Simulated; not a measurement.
# VC, r2SCAN: a self-consistent calculation at fixed positions

Program: an electronic-structure code (development build), plane waves with its own PAW datasets. The cell is a crystal's, with a point defect. It was generated, and needn't be a real material.

## Input

Lengths are in Å, energies in eV and positions fractional. Keys for the starting density, mixing and convergence are left out.

```yaml
crystal:
  lattice:
    - [-0.00873, 2.012501, 1.968486]
    - [1.986646, 0.0262, 1.933556]
    - [2.009859, 2.000785, 0.002986]
  atoms:
    - { symbol: V, position: [0.909054, 0.014002, 0.045699] }
    - { symbol: C, position: [0.51692, 0.422729, 0.532509] }
kpoints:
  mp_grid: { grid: [8, 8, 8], shift: [0.0, 0.0, 0.5] }
magnetization:
  spin_polarized: false
scf:
  occupations: { method: gaussian, width: 0.156 }
  lower_state_search: "off"
hamiltonian:
  pseudopotentials: { kind: paw }
  xc: r2scan
basis:
  ecutwfc: 500
```

## Result

- Free energy: -3168.8053 eV per cell, -1584.4027 eV per atom (its zero depends on the PAW datasets)
- Energy extrapolated to zero smearing: -3168.7995 eV per cell
- Valence electrons: 17
- k-points at the start of the run: 256
- Spin: not polarised

Electrons near each atom are the smooth valence density's integral over a sphere (radii in Å: V 1.40, C 1.06). The spheres may overlap, only waves up to 11 Å⁻¹ are summed, and the values aren't ionic charges.

| Atom | Electrons |
|---|---|
| V 1 | 14.00 |
| C 2 | 4.45 |

Long-wave Fourier components of the smooth valence density, as its integral over the cell times exp(-iG·r), in electrons:

| h k l | d, Å | Re | Im |
|---|---|---|---|
| 1 0 0 | 2.310 | 3.89 | 3.85 |
| 1 1 1 | 2.296 | 4.81 | 1.00 |
| 0 0 1 | 2.291 | 4.67 | -1.54 |
| 0 1 0 | 2.255 | 5.03 | -1.39 |
| 0 1 1 | 2.002 | 6.54 | -1.69 |
| 1 0 1 | 1.993 | 6.65 | 1.17 |
| 1 1 0 | 1.949 | 6.00 | 3.00 |
| 1 1 2 | 1.418 | 3.62 | -0.31 |
| 1 0 -1 | 1.408 | 2.50 | 2.47 |
| 1 -1 0 | 1.407 | 2.89 | 1.75 |
| 2 1 1 | 1.407 | 2.71 | 2.25 |
| 1 2 1 | 1.385 | 3.38 | 0.56 |
| 0 1 -1 | 1.380 | 3.30 | 0.84 |
| 0 1 2 | 1.210 | 1.73 | -1.42 |

This state isn't known to be the ground state.
